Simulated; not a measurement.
# Tm2Sb2, PBE: a self-consistent calculation at fixed positions

Program: an electronic-structure code (development build), plane waves with its own PAW datasets. The cell matches entry 9008752 of the Crystallography Open Database, at 0.976 times its volume per atom.

## Input

Lengths are in Å, energies in eV and positions fractional. Keys for the starting density, mixing and convergence are left out.

```yaml
crystal:
  lattice:
    - [0.0, 6.03396883, 6.03396883]
    - [3.01698442, 0.0, 3.01698442]
    - [3.01698442, 3.01698442, 0.0]
  atoms:
    - { symbol: Tm, position: [0.0, 0.0, 0.0], spin: 2.0 }
    - { symbol: Tm, position: [0.5, 0.0, 0.0], spin: -2.0 }
    - { symbol: Sb, position: [0.25, 0.5, 0.5] }
    - { symbol: Sb, position: [0.75, 0.5, 0.5] }
kpoints:
  mp_grid: { grid: [3, 5, 5], shift: [0.5, 0.5, 0.5] }
magnetization:
  spin_polarized: true
scf:
  occupations: { method: fermi_dirac, width: 0.1082 }
hamiltonian:
  pseudopotentials: { kind: paw }
  xc: pbe
basis:
  ecutwfc: 420
```

## Result

- Free energy: -38795.8507 eV per cell, -9698.9627 eV per atom (its zero depends on the PAW datasets)
- Energy extrapolated to zero smearing: -38795.6020 eV per cell
- Valence electrons: 76
- k-points at the start of the run: 24
- Spin: collinear
- Total spin moment of the cell: about 0.0 μB

Electrons near each atom are the smooth valence density's integral over a sphere (radii in Å: Tm 1.40, Sb 1.40). The spheres may overlap, only waves up to 11 Å⁻¹ are summed, and the values aren't ionic charges. The spin moments are the program's own, from other spheres that don't overlap.

| Atom | Electrons | Spin moment, μB |
|---|---|---|
| Tm 1 | 20.87 | 1.49 |
| Tm 2 | 20.87 | -1.49 |
| Sb 3 | 13.32 | 0.00 |
| Sb 4 | 13.32 | 0.00 |

Long-wave Fourier components of the smooth valence density, as its integral over the cell times exp(-iG·r), in electrons:

| h k l | d, Å | Re | Im |
|---|---|---|---|
| 2 1 1 | 3.484 | 13.9 | 0.00 |
| 0 0 1 | 3.484 | 13.9 | 0.00 |
| 0 1 0 | 3.484 | 13.9 | 0.00 |
| 2 0 0 | 3.484 | 13.9 | 0.00 |
| 0 1 1 | 3.017 | 49.4 | 0.00 |
| 2 0 1 | 3.017 | 49.4 | 0.00 |
| 2 1 0 | 3.017 | 49.4 | 0.00 |
| 2 1 2 | 2.133 | 37.2 | 0.00 |
| 2 2 1 | 2.133 | 37.2 | 0.00 |
| 0 1 -1 | 2.133 | 37.2 | 0.00 |
| 2 -1 0 | 2.133 | 37.2 | 0.00 |
| 4 1 1 | 2.133 | 37.2 | 0.00 |
| 2 0 -1 | 2.133 | 37.2 | 0.00 |
| 2 0 2 | 1.819 | 10.8 | 0.00 |

This state isn't known to be the ground state. An open f shell has many self-consistent states, and a run often ends in a higher one.
